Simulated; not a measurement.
# SrO3, PBE: a self-consistent calculation at fixed positions

Program: an electronic-structure code (development build), plane waves with its own PAW datasets. The cell is a known structure type with other elements put in, at an estimated volume. It was generated, and needn't be a real material.

## Input

Lengths are in Å, energies in eV and positions fractional. Keys for the starting density, mixing and convergence are left out.

```yaml
crystal:
  lattice:
    - [1.272872, -1.587662, -3.256134]
    - [-1.272872, 3.622582, 0.0]
    - [4.518483, 1.587662, 3.256134]
  atoms:
    - { symbol: Sr, position: [0.0, 0.0, 0.0] }
    - { symbol: O, position: [0.0, 0.5, 0.5] }
    - { symbol: O, position: [0.849, 0.4245, 0.2735] }
    - { symbol: O, position: [0.151, 0.5755, 0.7265] }
kpoints:
  mp_grid: { grid: [6, 6, 4], shift: [0.5, 0.0, 0.5] }
magnetization:
  spin_polarized: false
scf:
  occupations: { method: fermi_dirac }
  lower_state_search: "off"
hamiltonian:
  pseudopotentials: { kind: paw }
  xc: pbe
basis:
  ecutwfc: 420
```

## Result

- Free energy: -5237.0314 eV per cell, -1309.2579 eV per atom (its zero depends on the PAW datasets)
- Energy extrapolated to zero smearing: -5237.0098 eV per cell
- Valence electrons: 28
- k-points at the start of the run: 42
- Spin: not polarised

Electrons near each atom are the smooth valence density's integral over a sphere (radii in Å: Sr 1.40, O 0.95). The spheres may overlap, only waves up to 11 Å⁻¹ are summed, and the values aren't ionic charges.

| Atom | Electrons |
|---|---|
| Sr 1 | 8.07 |
| O 2 | 6.74 |
| O 3 | 6.12 |
| O 4 | 6.12 |

Long-wave Fourier components of the smooth valence density, as its integral over the cell times exp(-iG·r), in electrons:

| h k l | d, Å | Re | Im |
|---|---|---|---|
| 0 0 1 | 5.350 | 0.54 | 0.00 |
| 1 0 -1 | 3.256 | -7.59 | 0.00 |
| 1 -1 0 | 3.256 | -7.59 | 0.00 |
| 0 1 0 | 3.256 | -7.59 | 0.00 |
| 1 0 0 | 3.072 | 14.3 | 0.00 |
| 0 1 -1 | 3.072 | 14.3 | 0.00 |
| 1 -1 -1 | 3.072 | 14.3 | 0.00 |
| 0 0 2 | 2.675 | -0.02 | 0.00 |
| 1 0 -2 | 2.560 | 4.96 | 0.00 |
| 1 -1 1 | 2.560 | 4.96 | 0.00 |
| 0 1 1 | 2.560 | 4.96 | 0.00 |
| 1 0 1 | 2.310 | 5.02 | 0.00 |
| 0 1 -2 | 2.310 | 5.02 | 0.00 |
| 1 -1 -2 | 2.310 | 5.02 | 0.00 |

This state isn't known to be the ground state.
